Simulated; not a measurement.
# BSb, PBE: a self-consistent calculation at fixed positions

Program: an electronic-structure code (development build), plane waves with its own PAW datasets. The cell is a known structure type with other elements put in, at an estimated volume. It was generated, and needn't be a real material.

## Input

Lengths are in Å, energies in eV and positions fractional. Keys for the starting density, mixing and convergence are left out.

```yaml
crystal:
  lattice:
    - [0.0, 2.869165, 2.869165]
    - [2.869165, 0.0, 2.869165]
    - [2.869165, 2.869165, 0.0]
  atoms:
    - { symbol: B, position: [0.75, 0.75, 0.75] }
    - { symbol: Sb, position: [0.0, 0.0, 0.0] }
kpoints:
  mp_grid: { grid: [5, 5, 5], shift: [0.0, 0.0, 0.0] }
magnetization:
  spin_polarized: false
scf:
  occupations: { method: fermi_dirac }
  lower_state_search: "off"
hamiltonian:
  pseudopotentials: { kind: paw }
  xc: pbe
basis:
  ecutwfc: 420
```

## Result

- Free energy: -6639.0322 eV per cell, -3319.5161 eV per atom (its zero depends on the PAW datasets)
- Energy extrapolated to zero smearing: -6639.0306 eV per cell
- Valence electrons: 18
- k-points at the start of the run: 10
- Spin: not polarised

Electrons near each atom are the smooth valence density's integral over a sphere (radii in Å: B 1.15, Sb 1.40). The spheres may overlap, only waves up to 11 Å⁻¹ are summed, and the values aren't ionic charges.

| Atom | Electrons |
|---|---|
| B 1 | 2.41 |
| Sb 2 | 13.05 |

Long-wave Fourier components of the smooth valence density, as the integral over the cell of the density times exp(-iG·r), in electrons:

| h k l | d, Å | Re | Im |
|---|---|---|---|
| 1 1 1 | 3.313 | 9.55 | -1.59 |
| 0 1 0 | 3.313 | 9.55 | 1.59 |
| 1 0 0 | 3.313 | 9.55 | 1.59 |
| 0 0 1 | 3.313 | 9.55 | 1.59 |
| 0 1 1 | 2.869 | 7.33 | 0.00 |
| 1 0 1 | 2.869 | 7.33 | 0.00 |
| 1 1 0 | 2.869 | 7.33 | 0.00 |
| 0 1 -1 | 2.029 | 6.37 | 0.00 |
| 1 0 -1 | 2.029 | 6.37 | 0.00 |
| 1 1 2 | 2.029 | 6.37 | 0.00 |
| 1 2 1 | 2.029 | 6.37 | 0.00 |
| 1 -1 0 | 2.029 | 6.37 | 0.00 |
| 2 1 1 | 2.029 | 6.37 | 0.00 |
| 0 2 1 | 1.730 | 4.82 | -0.10 |

This state isn't known to be the ground state.
